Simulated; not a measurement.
# Ni2Cu2O6, r2SCAN: a self-consistent calculation at fixed positions

Program: an electronic-structure code (development build), plane waves with its own PAW datasets. The cell is a known structure type with other elements put in, at an estimated volume. It was generated, and needn't be a real material.

## Input

Lengths are in Å, energies in eV and positions fractional. Keys for the starting density, mixing and convergence are left out.

```yaml
crystal:
  lattice:
    - [2.341162, -1.631396, -4.177652]
    - [0.0, 2.853496, -4.177652]
    - [3.12521, 1.631396, 4.177652]
  atoms:
    - { symbol: Ni, position: [0.353, 0.353, 0.059], spin: 2.0 }
    - { symbol: Ni, position: [0.647, 0.647, 0.941], spin: 2.0 }
    - { symbol: Cu, position: [0.142, 0.142, 0.426], spin: 1.0 }
    - { symbol: Cu, position: [0.858, 0.858, 0.574], spin: 1.0 }
    - { symbol: O, position: [0.555, 0.945, 0.75] }
    - { symbol: O, position: [0.25, 0.555, 0.75] }
    - { symbol: O, position: [0.945, 0.25, 0.75] }
    - { symbol: O, position: [0.445, 0.055, 0.25] }
    - { symbol: O, position: [0.75, 0.445, 0.25] }
    - { symbol: O, position: [0.055, 0.75, 0.25] }
kpoints:
  mp_grid: { grid: [4, 4, 4], shift: [0.0, 0.0, 0.0] }
magnetization:
  spin_polarized: true
scf:
  occupations: { method: gaussian, width: 0.0769 }
hamiltonian:
  pseudopotentials: { kind: paw }
  xc: r2scan
basis:
  ecutwfc: 500
```

## Result

- Free energy: -28356.0080 eV per cell, -2835.6008 eV per atom (its zero depends on the PAW datasets)
- Energy extrapolated to zero smearing: -28356.0053 eV per cell
- Valence electrons: 110
- k-points at the start of the run: 36 (the crystal's symmetry wasn't imposed)
- Spin: collinear
- Total spin moment of the cell: about -2.0 μB

Electrons near each atom are the smooth valence density's integral over a sphere (radii in Å: Ni 1.38, Cu 1.40, O 0.95). The spheres may overlap, only waves up to 11 Å⁻¹ are summed, and the values aren't ionic charges. The spin moments are the program's own, from other spheres that don't overlap.

| Atom | Electrons | Spin moment, μB |
|---|---|---|
| Ni 1 | 17.73 | 0.92 |
| Ni 2 | 17.73 | 0.92 |
| Cu 3 | 18.90 | -0.89 |
| Cu 4 | 18.90 | -0.89 |
| O 5 | 5.60 | -0.35 |
| O 6 | 5.60 | -0.35 |
| O 7 | 5.60 | -0.35 |
| O 8 | 5.60 | -0.35 |
| O 9 | 5.60 | -0.35 |
| O 10 | 5.60 | -0.35 |

Long-wave Fourier components of the smooth valence density, as its integral over the cell times exp(-iG·r), in electrons:

| h k l | d, Å | Re | Im |
|---|---|---|---|
| 0 0 1 | 4.620 | -0.59 | 0.00 |
| 1 0 0 | 4.178 | 1.99 | 0.00 |
| 0 1 0 | 4.178 | 1.99 | 0.00 |
| 1 1 -1 | 4.178 | 1.99 | 0.00 |
| 1 0 -1 | 3.703 | -17.7 | 0.00 |
| 0 1 -1 | 3.703 | -17.7 | 0.00 |
| 1 1 0 | 3.703 | -17.7 | 0.00 |
| 1 0 1 | 2.718 | -43.9 | 0.00 |
| 0 1 1 | 2.718 | -43.9 | 0.00 |
| 1 1 -2 | 2.718 | -43.9 | 0.00 |
| 1 -1 0 | 2.530 | 39.7 | 0.00 |
| 2 1 -1 | 2.530 | 39.7 | 0.00 |
| 1 2 -1 | 2.530 | 39.7 | 0.00 |
| 1 1 1 | 2.343 | -4.08 | 0.00 |

This state isn't known to be the ground state.
